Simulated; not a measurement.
# Mn2O6Y2, PBE +U: a self-consistent calculation at fixed positions

Program: an electronic-structure code (development build), plane waves with its own PAW datasets. The cell is a known structure type with other elements put in, at an estimated volume. It was generated, and needn't be a real material.

## Input

Lengths are in Å, energies in eV and positions fractional. Keys for the starting density, mixing and convergence are left out.

```yaml
crystal:
  lattice:
    - [0.0, 3.96267074, 3.96267074]
    - [3.96267074, 0.0, 3.96267074]
    - [3.96267074, 3.96267074, 0.0]
  atoms:
    - { symbol: Mn, position: [0.0, 0.0, 0.0], spin: 4.0 }
    - { symbol: Mn, position: [0.5, 0.5, 0.5], spin: 4.0 }
    - { symbol: O, position: [0.75, 0.25, 0.25] }
    - { symbol: O, position: [0.25, 0.75, 0.75] }
    - { symbol: O, position: [0.25, 0.75, 0.25] }
    - { symbol: O, position: [0.75, 0.25, 0.75] }
    - { symbol: O, position: [0.25, 0.25, 0.75] }
    - { symbol: O, position: [0.75, 0.75, 0.25] }
    - { symbol: "Y", position: [0.25, 0.25, 0.25] }
    - { symbol: "Y", position: [0.75, 0.75, 0.75] }
kpoints:
  mp_grid: { grid: [4, 4, 4], shift: [0.0, 0.0, 0.0] }
magnetization:
  spin_polarized: true
scf:
  occupations: { method: fermi_dirac }
hamiltonian:
  pseudopotentials: { kind: paw }
  xc: pbe
  hubbard:
    projectors: all-electron-ortho-atomic
    sites: [{ species: Mn, l: d, u_eff: 3.17 }]
basis:
  ecutwfc: 420
```

## Result

- Free energy: -18904.9237 eV per cell, -1890.4924 eV per atom (its zero depends on the PAW datasets)
- Energy extrapolated to zero smearing: -18904.8936 eV per cell
- Valence electrons: 88
- k-points at the start of the run: 8
- Spin: collinear
- Total spin moment of the cell: about 8.0 μB

Electrons near each atom are the smooth valence density's integral over a sphere (radii in Å: Mn 1.40, O 0.95, Y 1.40). The spheres may overlap, only waves up to 11 Å⁻¹ are summed, and the values aren't ionic charges. The spin moments are the program's own, from other spheres that don't overlap.

| Atom | Electrons | Spin moment, μB |
|---|---|---|
| Mn 1 | 15.15 | 3.47 |
| Mn 2 | 15.15 | 3.47 |
| O 3 | 5.66 | -0.02 |
| O 4 | 5.66 | -0.02 |
| O 5 | 5.66 | -0.02 |
| O 6 | 5.66 | -0.02 |
| O 7 | 5.66 | -0.02 |
| O 8 | 5.66 | -0.02 |
| Y 9 | 8.50 | 0.02 |
| Y 10 | 8.50 | 0.02 |

Long-wave Fourier components of the smooth valence density, as the integral over the cell of the density times exp(-iG·r), in electrons:

| h k l | d, Å | Re | Im |
|---|---|---|---|
| 0 1 1 | 3.963 | 20.5 | 0.00 |
| 1 0 1 | 3.963 | 20.5 | 0.00 |
| 1 1 0 | 3.963 | 20.5 | 0.00 |
| 1 2 1 | 2.802 | 20.5 | 0.00 |
| 2 1 1 | 2.802 | 20.5 | 0.00 |
| 0 1 -1 | 2.802 | 20.5 | 0.00 |
| 1 0 -1 | 2.802 | 20.5 | 0.00 |
| 1 1 2 | 2.802 | 20.5 | 0.00 |
| 1 -1 0 | 2.802 | 20.5 | 0.00 |
| 0 0 2 | 2.288 | -11.7 | 0.00 |
| 0 2 0 | 2.288 | -11.7 | 0.00 |
| 2 0 0 | 2.288 | -11.7 | 0.00 |
| 2 2 2 | 2.288 | -11.7 | 0.00 |
| 0 2 2 | 1.981 | 38.2 | 0.00 |

This state isn't known to be the ground state.
